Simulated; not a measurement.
# Tl4Pb2Hf2S8, a composed functional: a self-consistent calculation at fixed positions

Program: an electronic-structure code (development build), plane waves with its own PAW datasets. The cell is a known structure type with other elements put in, at an estimated volume, with no exact symmetry. It was generated, and needn't be a real material.

## Input

Lengths are in Å, energies in eV and positions fractional. Keys for the starting density, mixing and convergence are left out.

```yaml
crystal:
  lattice:
    - [0.03262219, 8.28521585, 0.02312917]
    - [7.63370448, -4.11193156, 0.00366301]
    - [2.17725426, -0.00903179, -6.48382849]
  atoms:
    - { symbol: Tl, position: [0.648509, 0.500548, 0.761217] }
    - { symbol: Tl, position: [0.123881, 0.498472, 0.765088] }
    - { symbol: Tl, position: [0.371152, 0.489796, 0.222247] }
    - { symbol: Tl, position: [0.881569, 0.516885, 0.256441] }
    - { symbol: Pb, position: [0.628591, 0.023912, 0.732423] }
    - { symbol: Pb, position: [0.384102, 0.01066, 0.263316] }
    - { symbol: Hf, position: [0.110614, 0.986099, 0.763109] }
    - { symbol: Hf, position: [0.866992, 0.012018, 0.257406] }
    - { symbol: S, position: [0.188221, 0.176506, 0.989566] }
    - { symbol: S, position: [0.008305, 0.793431, 0.522612] }
    - { symbol: S, position: [0.799739, 0.801124, 0.996109] }
    - { symbol: S, position: [0.988702, 0.180692, 0.510308] }
    - { symbol: S, position: [0.464496, 0.233233, 0.529049] }
    - { symbol: S, position: [0.218579, 0.773671, 0.942159] }
    - { symbol: S, position: [0.571536, 0.796617, 0.472829] }
    - { symbol: S, position: [0.781305, 0.213473, 0.033449] }
kpoints:
  mp_grid: { grid: [3, 3, 3], shift: [0.0, 0.5, 0.5] }
magnetization:
  spin_polarized: false
scf:
  occupations: { method: fermi_dirac }
  lower_state_search: "off"
hamiltonian:
  pseudopotentials: { kind: paw }
  xc:
    exchange: { pbe: { weight: 1.0, kappa: 0.753, mu: 0.1818 } }
    correlation: lyp
basis:
  ecutwfc: 420
```

## Result

- Free energy: -107595.2871 eV per cell, -6724.7054 eV per atom (its zero depends on the PAW datasets)
- Energy extrapolated to zero smearing: -107595.2869 eV per cell
- Valence electrons: 180
- k-points at the start of the run: 14
- Spin: not polarised

Electrons near each atom are the smooth valence density's integral over a sphere (radii in Å: Tl 1.40, Pb 1.40, Hf 1.40, S 1.32). The spheres may overlap, only waves up to 11 Å⁻¹ are summed, and the values aren't ionic charges.

| Atom | Electrons |
|---|---|
| Tl 1 | 11.19 |
| Tl 2 | 11.22 |
| Tl 3 | 11.16 |
| Tl 4 | 11.19 |
| Pb 5 | 11.89 |
| Pb 6 | 11.84 |
| Hf 7 | 23.99 |
| Hf 8 | 24.00 |
| S 9 | 5.41 |
| S 10 | 5.36 |
| S 11 | 5.36 |
| S 12 | 5.42 |
| S 13 | 5.29 |
| S 14 | 5.37 |
| S 15 | 5.36 |
| S 16 | 5.42 |

Long-wave Fourier components of the smooth valence density, as its integral over the cell times exp(-iG·r), in electrons:

| h k l | d, Å | Re | Im |
|---|---|---|---|
| 0 1 0 | 7.257 | 38.0 | -1.43 |
| 1 0 0 | 7.224 | 24.9 | 5.08 |
| 1 -1 0 | 7.167 | 18.1 | -1.30 |
| 0 0 1 | 6.488 | 1.61 | 2.38 |
| 0 1 1 | 5.842 | -7.81 | 0.40 |
| 1 -1 -1 | 5.249 | -21.0 | 0.29 |
| 1 0 1 | 5.241 | 22.7 | -0.15 |
| 1 0 -1 | 4.498 | -12.1 | -8.55 |
| 1 -1 1 | 4.465 | 21.7 | -0.82 |
| 0 1 -1 | 4.219 | -0.49 | 0.38 |
| 1 1 0 | 4.195 | 17.3 | 5.86 |
| 1 -2 0 | 4.161 | 9.49 | 2.85 |
| 2 -1 0 | 4.143 | -1.38 | 0.02 |
| 1 1 1 | 4.061 | 18.4 | 3.28 |

This state isn't known to be the ground state.
